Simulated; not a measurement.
# NiV2Se4Pb2F2Cl2, PBE: a self-consistent calculation at fixed positions

Program: an electronic-structure code (development build), plane waves with its own PAW datasets. The cell is a stack of two films. It was generated, and needn't be a real material.

## Input

Lengths are in Å, energies in eV and positions fractional. Keys for the starting density, mixing and convergence are left out.

```yaml
crystal:
  lattice:
    - [9.703813, -0.04335, 0.220228]
    - [-0.260226, 3.902767, 0.044834]
    - [0.16843, 0.099391, 7.393957]
  atoms:
    - { symbol: Ni, position: [0.062313, 0.955396, 0.318429] }
    - { symbol: V, position: [0.817892, 0.862602, 0.386934] }
    - { symbol: V, position: [0.304345, 0.012768, 0.241332] }
    - { symbol: Se, position: [0.680923, 0.270592, 0.317984] }
    - { symbol: Se, position: [0.414201, 0.592934, 0.29293] }
    - { symbol: Se, position: [0.127912, 0.442323, 0.123972] }
    - { symbol: Se, position: [0.906638, 0.877773, 0.081703] }
    - { symbol: Pb, position: [0.591204, 0.361944, 0.590223] }
    - { symbol: Pb, position: [0.200967, 0.898535, 0.828393] }
    - { symbol: F, position: [0.417111, 0.899822, 0.606208] }
    - { symbol: F, position: [0.420076, 0.38795, 0.823254] }
    - { symbol: Cl, position: [0.023004, 0.396122, 0.645272] }
    - { symbol: Cl, position: [0.74772, 0.817679, 0.850731] }
kpoints:
  mp_grid: { grid: [2, 5, 3], shift: [0.0, 0.0, 0.0] }
magnetization:
  spin_polarized: false
scf:
  occupations: { method: fermi_dirac }
  lower_state_search: "off"
hamiltonian:
  pseudopotentials: { kind: paw }
  xc: pbe
basis:
  ecutwfc: 420
```

## Result

- Free energy: -61125.5881 eV per cell, -4701.9683 eV per atom (its zero depends on the PAW datasets)
- Energy extrapolated to zero smearing: -61125.3940 eV per cell
- Valence electrons: 164
- k-points at the start of the run: 16
- Spin: not polarised

Electrons near each atom are the smooth valence density's integral over a sphere (radii in Å: Ni 1.38, V 1.40, Se 1.40, Pb 1.40, F 0.96, Cl 1.28). The spheres may overlap, only waves up to 11 Å⁻¹ are summed, and the values aren't ionic charges.

| Atom | Electrons |
|---|---|
| Ni 1 | 17.70 |
| V 2 | 12.28 |
| V 3 | 12.46 |
| Se 4 | 15.54 |
| Se 5 | 15.39 |
| Se 6 | 15.08 |
| Se 7 | 15.08 |
| Pb 8 | 12.17 |
| Pb 9 | 11.80 |
| F 10 | 6.65 |
| F 11 | 6.62 |
| Cl 12 | 6.13 |
| Cl 13 | 6.18 |

Long-wave Fourier components of the smooth valence density, as its integral over the cell times exp(-iG·r), in electrons:

| h k l | d, Å | Re | Im |
|---|---|---|---|
| 1 0 0 | 9.671 | 8.29 | -9.99 |
| 0 0 1 | 7.386 | -8.94 | -42.9 |
| 1 0 1 | 6.008 | 19.9 | -30.0 |
| 1 0 -1 | 5.741 | 22.0 | 0.50 |
| 2 0 0 | 4.836 | 0.81 | -2.38 |
| 2 0 1 | 4.136 | -4.92 | 6.86 |
| 2 0 -1 | 3.961 | -10.3 | 3.16 |
| 0 1 0 | 3.901 | 15.5 | 8.96 |
| 1 -1 0 | 3.711 | 19.5 | -14.8 |
| 0 0 2 | 3.693 | -35.8 | 10.8 |
| 1 1 0 | 3.530 | 29.4 | 15.3 |
| 1 0 2 | 3.506 | 1.00 | 15.0 |
| 0 1 1 | 3.488 | 1.71 | -2.90 |
| 0 1 -1 | 3.412 | -5.38 | 17.9 |

This state isn't known to be the ground state.
